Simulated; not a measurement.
# Cl8Tl2PtHg2, a composed functional: a self-consistent calculation at fixed positions

Program: an electronic-structure code (development build), plane waves with its own PAW datasets. The cell is a slab in vacuum. It was generated, and needn't be a real material.

## Input

Lengths are in Å, energies in eV and positions fractional. Keys for the starting density, mixing and convergence are left out.

```yaml
crystal:
  lattice:
    - [6.386221, 0.0, 0.0]
    - [2.314106, -9.433006, 0.0]
    - [0.0, 0.0, 21.09145062]
  atoms:
    - { symbol: Cl, position: [0.207522, 0.762757, 0.54798958] }
    - { symbol: Cl, position: [0.404736, 0.41688, 0.59199485] }
    - { symbol: Tl, position: [0.482679, 0.841467, 0.41462842] }
    - { symbol: Tl, position: [0.743684, 0.21133, 0.46708621] }
    - { symbol: Pt, position: [0.320164, 0.097661, 0.56510524] }
    - { symbol: Cl, position: [0.378597, 0.526905, 0.40300689] }
    - { symbol: Cl, position: [0.829547, 0.565174, 0.47296706] }
    - { symbol: Hg, position: [0.496828, 0.731895, 0.59699311] }
    - { symbol: Hg, position: [0.090635, 0.480644, 0.52816488] }
    - { symbol: Cl, position: [0.938907, 0.882261, 0.40786569] }
    - { symbol: Cl, position: [0.993177, 0.224671, 0.59301126] }
    - { symbol: Cl, position: [0.278792, 0.169137, 0.46387848] }
    - { symbol: Cl, position: [0.619159, 0.952386, 0.54211014] }
kpoints:
  mp_grid: { grid: [3, 2, 1], shift: [0.5, 0.5, 0.0] }
magnetization:
  spin_polarized: false
scf:
  occupations: { method: fermi_dirac }
  lower_state_search: "off"
hamiltonian:
  pseudopotentials: { kind: paw }
  xc: { exchange: { rpbe: 0.28, pbe: 0.72 }, correlation: vwn5 }
efield:
  axis: 3
  dipole_correction: true
basis:
  ecutwfc: 420
```

## Result

- Free energy: -72330.9407 eV per cell, -5563.9185 eV per atom (its zero depends on the PAW datasets)
- Energy extrapolated to zero smearing: -72330.8171 eV per cell
- Valence electrons: 140
- k-points at the start of the run: 3
- Spin: not polarised

Electrons near each atom are the smooth valence density's integral over a sphere (radii in Å: Cl 1.28, Tl 1.40, Pt 1.40, Hg 1.40). The spheres may overlap, only waves up to 11 Å⁻¹ are summed, and the values aren't ionic charges.

| Atom | Electrons |
|---|---|
| Cl 1 | 6.46 |
| Cl 2 | 6.22 |
| Tl 3 | 11.11 |
| Tl 4 | 11.12 |
| Pt 5 | 17.20 |
| Cl 6 | 6.10 |
| Cl 7 | 6.53 |
| Hg 8 | 18.72 |
| Hg 9 | 18.86 |
| Cl 10 | 6.13 |
| Cl 11 | 6.31 |
| Cl 12 | 6.27 |
| Cl 13 | 6.42 |

Long-wave Fourier components of the smooth valence density, as its integral over the cell times exp(-iG·r), in electrons:

| h k l | d, Å | Re | Im |
|---|---|---|---|
| 0 0 1 | 21.091 | -125 | 13.6 |
| 0 0 2 | 10.546 | 86.7 | -23.2 |
| 0 1 0 | 9.433 | -0.14 | 6.24 |
| 0 1 1 | 8.611 | 2.20 | -5.22 |
| 0 1 -1 | 8.611 | -0.95 | -0.80 |
| 0 1 2 | 7.031 | -4.37 | -1.61 |
| 0 1 -2 | 7.031 | 0.02 | -8.59 |
| 0 0 3 | 7.030 | -38.6 | 26.4 |
| 1 0 0 | 6.202 | -19.2 | -21.8 |
| 1 0 1 | 5.950 | 24.1 | 13.8 |
| 1 0 -1 | 5.950 | 4.58 | 24.6 |
| 1 1 0 | 5.863 | -19.4 | -17.1 |
| 1 1 1 | 5.649 | 30.1 | 7.42 |
| 1 1 -1 | 5.649 | 9.34 | 19.9 |

This state isn't known to be the ground state.
